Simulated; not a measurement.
# Ta4Se8Pb, a composed functional: a self-consistent calculation at fixed positions

Program: an electronic-structure code (development build), plane waves with its own PAW datasets. The cell is a known structure type with other elements put in, then strained and with its atoms displaced. It was generated, and needn't be a real material.

## Input

Lengths are in Å, energies in eV and positions fractional. Keys for the starting density, mixing and convergence are left out.

```yaml
crystal:
  lattice:
    - [0.056594, 5.193316, 5.212892]
    - [5.176774, 0.026219, 5.243267]
    - [5.186063, 5.23298, 0.016929]
  atoms:
    - { symbol: Ta, position: [0.602911, 0.612633, 0.623572] }
    - { symbol: Ta, position: [0.174618, 0.616943, 0.610212] }
    - { symbol: Ta, position: [0.581258, 0.582877, 0.232545] }
    - { symbol: Ta, position: [0.632253, 0.172879, 0.606638] }
    - { symbol: Se, position: [0.858824, 0.885152, 0.829883] }
    - { symbol: Se, position: [0.398886, 0.834147, 0.833801] }
    - { symbol: Se, position: [0.853361, 0.882462, 0.396539] }
    - { symbol: Se, position: [0.846146, 0.431377, 0.857401] }
    - { symbol: Se, position: [0.378904, 0.356675, 0.347981] }
    - { symbol: Se, position: [0.951936, 0.331235, 0.354084] }
    - { symbol: Se, position: [0.341861, 0.376466, 0.933563] }
    - { symbol: Se, position: [0.368831, 0.929243, 0.373169] }
    - { symbol: Pb, position: [0.965862, 0.008941, 0.032858] }
kpoints:
  mp_grid: { grid: [3, 3, 3], shift: [0.5, 0.5, 0.0] }
magnetization:
  spin_polarized: false
scf:
  occupations: { method: fermi_dirac }
  lower_state_search: "off"
hamiltonian:
  pseudopotentials: { kind: paw }
  xc: { exchange: { rpbe: 0.62, rpw86: 0.38 }, correlation: pbe }
basis:
  ecutwfc: 420
```

## Result

- Free energy: -95703.5615 eV per cell, -7361.8124 eV per atom (its zero depends on the PAW datasets)
- Energy extrapolated to zero smearing: -95703.4342 eV per cell
- Valence electrons: 194
- k-points at the start of the run: 14
- Spin: not polarised

Electrons near each atom are the smooth valence density's integral over a sphere (radii in Å: Ta 1.40, Se 1.40, Pb 1.40). The spheres may overlap, only waves up to 11 Å⁻¹ are summed, and the values aren't ionic charges.

| Atom | Electrons |
|---|---|
| Ta 1 | 11.48 |
| Ta 2 | 11.17 |
| Ta 3 | 11.25 |
| Ta 4 | 11.26 |
| Se 5 | 15.35 |
| Se 6 | 15.41 |
| Se 7 | 15.56 |
| Se 8 | 15.29 |
| Se 9 | 15.26 |
| Se 10 | 15.08 |
| Se 11 | 15.13 |
| Se 12 | 15.17 |
| Pb 13 | 12.46 |

Long-wave Fourier components of the smooth valence density, as its integral over the cell times exp(-iG·r), in electrons:

| h k l | d, Å | Re | Im |
|---|---|---|---|
| 1 1 1 | 6.032 | -1.81 | -2.46 |
| 0 0 1 | 6.006 | -14.1 | 7.94 |
| 0 1 0 | 5.991 | -6.52 | 7.16 |
| 1 0 0 | 5.945 | -8.89 | 10.0 |
| 1 1 0 | 5.219 | 10.7 | 3.20 |
| 1 0 1 | 5.200 | 1.98 | -1.42 |
| 0 1 1 | 5.153 | -15.8 | -5.09 |
| 0 1 -1 | 3.689 | 14.8 | -0.51 |
| 1 2 1 | 3.684 | 12.0 | 11.7 |
| 1 1 2 | 3.683 | 13.6 | 1.71 |
| 2 1 1 | 3.679 | 12.8 | -2.78 |
| 1 0 -1 | 3.650 | 17.1 | -1.40 |
| 1 -1 0 | 3.637 | 15.4 | 11.4 |
| 2 2 1 | 3.152 | 19.4 | -21.2 |

This state isn't known to be the ground state.
